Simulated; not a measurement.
# Ge2Fe2Sr, r2SCAN: a self-consistent calculation at fixed positions

Program: an electronic-structure code (development build), plane waves with its own PAW datasets. The cell is a known structure type with other elements put in, then strained and with its atoms displaced. It was generated, and needn't be a real material.

## Input

Lengths are in Å, energies in eV and positions fractional. Keys for the starting density, mixing and convergence are left out.

```yaml
crystal:
  lattice:
    - [-0.009377, 4.251442, -0.104755]
    - [4.259547, -0.009377, -0.083446]
    - [2.233945, 2.257691, -5.732037]
  atoms:
    - { symbol: Ge, position: [0.377061, 0.37653, 0.239705] }
    - { symbol: Ge, position: [0.654638, 0.617408, 0.750385] }
    - { symbol: Fe, position: [0.72202, 0.246718, 0.518819] }
    - { symbol: Fe, position: [0.227855, 0.761033, 0.524316] }
    - { symbol: Sr, position: [0.965705, 0.992577, 0.990248] }
kpoints:
  mp_grid: { grid: [5, 5, 3], shift: [0.5, 0.0, 0.5] }
magnetization:
  spin_polarized: false
scf:
  occupations: { method: fermi_dirac, width: 0.0238 }
  lower_state_search: "off"
hamiltonian:
  pseudopotentials: { kind: paw }
  xc: r2scan
basis:
  ecutwfc: 500
```

## Result

- Free energy: -21131.0730 eV per cell, -4226.2146 eV per atom (its zero depends on the PAW datasets)
- Energy extrapolated to zero smearing: -21131.0621 eV per cell
- Valence electrons: 70
- k-points at the start of the run: 38
- Spin: not polarised

Electrons near each atom are the smooth valence density's integral over a sphere (radii in Å: Ge 1.40, Fe 1.40, Sr 1.40). The spheres may overlap, only waves up to 11 Å⁻¹ are summed, and the values aren't ionic charges.

| Atom | Electrons |
|---|---|
| Ge 1 | 12.95 |
| Ge 2 | 13.17 |
| Fe 3 | 15.45 |
| Fe 4 | 15.50 |
| Sr 5 | 8.06 |

Long-wave Fourier components of the smooth valence density, as its integral over the cell times exp(-iG·r), in electrons:

| h k l | d, Å | Re | Im |
|---|---|---|---|
| 0 0 1 | 5.630 | -20.2 | 4.41 |
| 1 0 1 | 4.040 | -10.7 | 2.94 |
| 0 1 1 | 4.034 | -11.4 | 0.14 |
| 0 1 0 | 3.932 | -8.87 | -0.04 |
| 1 0 0 | 3.911 | -8.69 | 2.63 |
| 1 -1 0 | 3.016 | 1.16 | -5.70 |
| 1 1 1 | 2.998 | 0.82 | 0.55 |
| 1 0 2 | 2.884 | 14.1 | 1.16 |
| 0 1 2 | 2.871 | 18.8 | 1.25 |
| 0 0 2 | 2.815 | 6.67 | -6.56 |
| 0 1 -1 | 2.762 | 15.7 | -0.27 |
| 1 0 -1 | 2.747 | 17.6 | -1.14 |
| 1 1 2 | 2.717 | 27.2 | -1.47 |
| 1 -1 1 | 2.666 | 27.7 | 1.66 |

This state isn't known to be the ground state.
